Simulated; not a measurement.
# Ge8, BLYP with spin-orbit coupling: a self-consistent calculation at fixed positions

Program: an electronic-structure code (development build), plane waves with its own PAW datasets. The cell is strained, with displaced atoms. It was generated, and needn't be a real material.

## Input

Lengths are in Å, energies in eV and positions fractional. Keys for the starting density, mixing and convergence are left out.

```yaml
crystal:
  lattice:
    - [-5.604621, 0.093064, 0.065869]
    - [-0.065869, 0.005168, 5.804501]
    - [2.742181, 5.714934, -2.930017]
  atoms:
    - { symbol: Ge, position: [0.035132, 0.996059, 0.003049] }
    - { symbol: Ge, position: [0.504024, 0.531545, 0.979887] }
    - { symbol: Ge, position: [0.739603, 0.24368, 0.506849] }
    - { symbol: Ge, position: [0.229698, 0.742409, 0.497252] }
    - { symbol: Ge, position: [0.86245, 0.344548, 0.246048] }
    - { symbol: Ge, position: [0.383293, 0.87604, 0.24332] }
    - { symbol: Ge, position: [0.625407, 0.624812, 0.739315] }
    - { symbol: Ge, position: [0.121285, 0.12464, 0.762121] }
kpoints:
  mp_grid: { grid: [4, 4, 3], shift: [0.5, 0.0, 0.5] }
magnetization:
  noncollinear: true
  spin_orbit: true
scf:
  occupations: { method: fermi_dirac }
hamiltonian:
  pseudopotentials: { kind: paw_fr }
  xc: blyp
basis:
  ecutwfc: 420
```

## Result

- Free energy: -34441.4522 eV per cell, -4305.1815 eV per atom (its zero depends on the PAW datasets)
- Energy extrapolated to zero smearing: -34441.4440 eV per cell
- Valence electrons: 112
- k-points at the start of the run: 24
- Spin: spinor wavefunctions, with every site's spin moment under 0.01 μB

Electrons near each atom are the smooth valence density's integral over a sphere (radii in Å: Ge 1.40). The spheres may overlap, only waves up to 11 Å⁻¹ are summed, and the values aren't ionic charges.

| Atom | Electrons |
|---|---|
| Ge 1 | 13.18 |
| Ge 2 | 13.07 |
| Ge 3 | 13.12 |
| Ge 4 | 12.96 |
| Ge 5 | 12.94 |
| Ge 6 | 13.13 |
| Ge 7 | 13.15 |
| Ge 8 | 13.07 |

Long-wave Fourier components of the smooth valence density, as its integral over the cell times exp(-iG·r), in electrons:

| h k l | d, Å | Re | Im |
|---|---|---|---|
| 0 0 1 | 5.762 | 0.84 | 1.58 |
| 0 1 0 | 5.186 | 1.97 | 1.15 |
| 0 1 -1 | 5.181 | 2.93 | 5.03 |
| 1 0 0 | 5.104 | -0.45 | -0.93 |
| 1 0 -1 | 4.974 | 0.06 | -3.20 |
| 1 1 -1 | 4.077 | -0.88 | -7.96 |
| 1 -1 0 | 3.985 | -0.38 | -0.02 |
| 1 1 0 | 3.368 | 43.0 | -42.3 |
| 1 -1 1 | 3.312 | 40.9 | 42.0 |
| 1 1 -2 | 3.290 | 38.1 | 37.4 |
| 1 -1 -1 | 3.243 | 38.2 | -40.8 |
| 1 0 1 | 3.217 | 0.14 | -3.49 |
| 0 1 1 | 3.205 | 0.62 | -1.63 |
| 0 1 -2 | 3.201 | -1.59 | 4.59 |

This state isn't known to be the ground state.
